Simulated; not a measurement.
# Eu2Si2N2S8, PBE: a self-consistent calculation at fixed positions

Program: an electronic-structure code (development build), plane waves with its own PAW datasets. The cell is a known structure type with other elements put in, then strained and with its atoms displaced. It was generated, and needn't be a real material.

## Input

Lengths are in Å, energies in eV and positions fractional. Keys for the starting density, mixing and convergence are left out.

```yaml
crystal:
  lattice:
    - [6.064458, 0.010397, -0.102563]
    - [0.010649, 6.42837, -0.033625]
    - [-2.605444, -0.045902, 7.603288]
  atoms:
    - { symbol: Eu, position: [0.284479, 0.205166, 0.434078] }
    - { symbol: Eu, position: [0.71624, 0.700737, 0.539025] }
    - { symbol: Si, position: [0.729691, 0.175634, 0.334271] }
    - { symbol: Si, position: [0.29166, 0.692447, 0.680416] }
    - { symbol: "N", position: [0.2464, 0.18554, 0.932885] }
    - { symbol: "N", position: [0.789781, 0.718211, 0.061467] }
    - { symbol: S, position: [0.504008, 0.942961, 0.733202] }
    - { symbol: S, position: [0.515157, 0.467203, 0.314135] }
    - { symbol: S, position: [0.490682, 0.45822, 0.725917] }
    - { symbol: S, position: [0.475413, 0.958039, 0.260715] }
    - { symbol: S, position: [0.919776, 0.163494, 0.177224] }
    - { symbol: S, position: [0.110291, 0.671061, 0.857592] }
    - { symbol: S, position: [0.08154, 0.648181, 0.447868] }
    - { symbol: S, position: [0.913008, 0.121823, 0.52886] }
kpoints:
  mp_grid: { grid: [3, 3, 3], shift: [0.5, 0.0, 0.5] }
magnetization:
  spin_polarized: false
scf:
  occupations: { method: fermi_dirac }
  lower_state_search: "off"
hamiltonian:
  pseudopotentials: { kind: paw }
  xc: pbe
basis:
  ecutwfc: 420
```

## Result

- Free energy: -26766.8327 eV per cell, -1911.9166 eV per atom (its zero depends on the PAW datasets)
- Energy extrapolated to zero smearing: -26765.8797 eV per cell
- Valence electrons: 100
- k-points at the start of the run: 14
- Spin: not polarised

Electrons near each atom are the smooth valence density's integral over a sphere (radii in Å: Eu 1.40, Si 1.40, N 1.02, S 1.32). The spheres may overlap, only waves up to 11 Å⁻¹ are summed, and the values aren't ionic charges.

| Atom | Electrons |
|---|---|
| Eu 1 | 14.97 |
| Eu 2 | 14.99 |
| Si 3 | 5.59 |
| Si 4 | 5.28 |
| N 5 | 4.05 |
| N 6 | 4.05 |
| S 7 | 5.44 |
| S 8 | 5.57 |
| S 9 | 5.59 |
| S 10 | 5.51 |
| S 11 | 5.51 |
| S 12 | 5.26 |
| S 13 | 5.66 |
| S 14 | 5.99 |

Long-wave Fourier components of the smooth valence density, as its integral over the cell times exp(-iG·r), in electrons:

| h k l | d, Å | Re | Im |
|---|---|---|---|
| 0 0 1 | 7.558 | -31.1 | -3.14 |
| 0 1 0 | 6.428 | 1.38 | 1.68 |
| 1 0 0 | 5.704 | -8.66 | -1.08 |
| 1 0 -1 | 5.550 | 4.30 | -0.21 |
| 0 1 -1 | 4.923 | 15.5 | 6.41 |
| 0 1 1 | 4.871 | -11.9 | -5.28 |
| 1 -1 0 | 4.267 | 20.7 | -3.61 |
| 1 1 0 | 4.266 | -18.8 | -3.23 |
| 1 1 -1 | 4.216 | 11.7 | 2.06 |
| 1 -1 -1 | 4.185 | -14.0 | 3.68 |
| 1 0 1 | 3.952 | 6.98 | -3.47 |
| 1 0 -2 | 3.801 | -8.14 | 4.22 |
| 0 0 2 | 3.779 | 11.6 | 6.35 |
| 1 -1 1 | 3.376 | -13.1 | -0.26 |

This state isn't known to be the ground state.
